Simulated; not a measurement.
# RbF3Cr, revPBE0: a self-consistent calculation at fixed positions

Program: an electronic-structure code (development build), plane waves with its own PAW datasets. The cell is a known structure type with other elements put in, at an estimated volume. It was generated, and needn't be a real material.

## Input

Lengths are in Å, energies in eV and positions fractional. Keys for the starting density, mixing and convergence are left out.

```yaml
crystal:
  lattice:
    - [4.113823, 0.0, 0.0]
    - [0.0, 4.113823, 0.0]
    - [0.0, 0.0, 4.113823]
  atoms:
    - { symbol: Rb, position: [0.0, 0.0, 0.0], spin: 0.0 }
    - { symbol: F, position: [0.5, 0.5, 0.0], spin: 0.0 }
    - { symbol: F, position: [0.0, 0.5, 0.5], spin: 0.0 }
    - { symbol: F, position: [0.5, 0.0, 0.5], spin: 0.0 }
    - { symbol: Cr, position: [0.5, 0.5, 0.5], spin: 3.0 }
kpoints:
  mp_grid: { grid: [5, 5, 5], shift: [0, 0, 0] }
magnetization:
  spin_polarized: true
scf:
  occupations: { method: fermi_dirac }
hamiltonian:
  pseudopotentials: { kind: paw }
  xc: revpbe0
basis:
  ecutwfc: 420
```

## Result

- Free energy: -9085.8081 eV per cell, -1817.1616 eV per atom (its zero depends on the PAW datasets)
- Energy extrapolated to zero smearing: -9085.8081 eV per cell
- Valence electrons: 44
- k-points at the start of the run: 10
- Spin: collinear
- Total spin moment of the cell: about 4.0 μB

Electrons near each atom are the smooth valence density's integral over a sphere (radii in Å: Rb 1.40, F 0.96, Cr 1.40). The spheres may overlap, only waves up to 11 Å⁻¹ are summed, and the values aren't ionic charges. The spin moments are the program's own, from other spheres that don't overlap.

| Atom | Electrons | Spin moment, μB |
|---|---|---|
| Rb 1 | 7.50 | 0.00 |
| F 2 | 6.79 | 0.01 |
| F 3 | 6.80 | 0.06 |
| F 4 | 6.80 | 0.06 |
| Cr 5 | 13.40 | 3.23 |

Long-wave Fourier components of the smooth valence density, as the integral over the cell of the density times exp(-iG·r), in electrons:

| h k l | d, Å | Re | Im |
|---|---|---|---|
| 0 0 1 | 4.114 | -11.5 | 0.00 |
| 0 1 0 | 4.114 | -11.4 | 0.00 |
| 1 0 0 | 4.114 | -11.4 | 0.00 |
| 0 1 1 | 2.909 | 7.79 | 0.00 |
| 0 1 -1 | 2.909 | 7.79 | 0.00 |
| 1 0 1 | 2.909 | 7.79 | 0.00 |
| 1 0 -1 | 2.909 | 7.79 | 0.00 |
| 1 1 0 | 2.909 | 7.69 | 0.00 |
| 1 -1 0 | 2.909 | 7.69 | 0.00 |
| 1 1 1 | 2.375 | 9.13 | 0.00 |
| 1 1 -1 | 2.375 | 9.13 | 0.00 |
| 1 -1 1 | 2.375 | 9.13 | 0.00 |
| 1 -1 -1 | 2.375 | 9.13 | 0.00 |
| 0 0 2 | 2.057 | 21.6 | 0.00 |

A later search on this cell and these settings reached a state 10 meV per atom lower, so the state above isn't the ground state. A hybrid can settle in a wrong state on a partly filled d or f shell, so these values are doubtful.
